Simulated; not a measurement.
# SbK2O6Nd, a composed functional: a self-consistent calculation at fixed positions

Program: an electronic-structure code (development build), plane waves with its own PAW datasets. The cell is a known structure type with other elements put in, at an estimated volume. It was generated, and needn't be a real material.

## Input

Lengths are in Å, energies in eV and positions fractional. Keys for the starting density, mixing and convergence are left out.

```yaml
crystal:
  lattice:
    - [0.0, 4.214204, 4.214204]
    - [4.214204, 0.0, 4.214204]
    - [4.214204, 4.214204, 0.0]
  atoms:
    - { symbol: Sb, position: [0.0, 0.0, 0.0] }
    - { symbol: K, position: [0.25, 0.25, 0.25] }
    - { symbol: K, position: [0.75, 0.75, 0.75] }
    - { symbol: O, position: [0.765, 0.235, 0.235] }
    - { symbol: O, position: [0.235, 0.765, 0.235] }
    - { symbol: O, position: [0.235, 0.765, 0.765] }
    - { symbol: O, position: [0.765, 0.235, 0.765] }
    - { symbol: O, position: [0.235, 0.235, 0.765] }
    - { symbol: O, position: [0.765, 0.765, 0.235] }
    - { symbol: Nd, position: [0.5, 0.5, 0.5] }
kpoints:
  mp_grid: { grid: [4, 4, 4], shift: [0.0, 0.0, 0.0] }
magnetization:
  spin_polarized: false
scf:
  occupations: { method: cold, width: 0.1583 }
  lower_state_search: "off"
hamiltonian:
  pseudopotentials: { kind: paw }
  xc: { exchange: { rpbe: 0.62, slater: 0.38 }, correlation: pbe }
basis:
  ecutwfc: 420
```

## Result

- Free energy: -20054.0307 eV per cell, -2005.4031 eV per atom (its zero depends on the PAW datasets)
- Energy extrapolated to zero smearing: -20053.9998 eV per cell
- Valence electrons: 83
- k-points at the start of the run: 8
- Spin: not polarised

Electrons near each atom are the smooth valence density's integral over a sphere (radii in Å: Sb 1.40, K 1.40, O 0.95, Nd 1.40). The spheres may overlap, only waves up to 11 Å⁻¹ are summed, and the values aren't ionic charges.

| Atom | Electrons |
|---|---|
| Sb 1 | 13.98 |
| K 2 | 7.85 |
| K 3 | 7.85 |
| O 4 | 5.64 |
| O 5 | 5.64 |
| O 6 | 5.64 |
| O 7 | 5.64 |
| O 8 | 5.64 |
| O 9 | 5.64 |
| Nd 10 | 11.72 |

Long-wave Fourier components of the smooth valence density, as its integral over the cell times exp(-iG·r), in electrons:

| h k l | d, Å | Re | Im |
|---|---|---|---|
| 0 0 1 | 4.866 | 4.70 | 0.00 |
| 0 1 0 | 4.866 | 4.70 | 0.00 |
| 1 0 0 | 4.866 | 4.70 | 0.00 |
| 1 1 1 | 4.866 | 4.70 | 0.00 |
| 0 1 1 | 4.214 | 17.6 | 0.00 |
| 1 0 1 | 4.214 | 17.6 | 0.00 |
| 1 1 0 | 4.214 | 17.6 | 0.00 |
| 1 1 2 | 2.980 | 16.4 | 0.00 |
| 1 2 1 | 2.980 | 16.4 | 0.00 |
| 1 -1 0 | 2.980 | 16.4 | 0.00 |
| 2 1 1 | 2.980 | 16.4 | 0.00 |
| 0 1 -1 | 2.980 | 16.4 | 0.00 |
| 1 0 -1 | 2.980 | 16.4 | 0.00 |
| 0 1 2 | 2.541 | 1.80 | 0.00 |

This state isn't known to be the ground state.
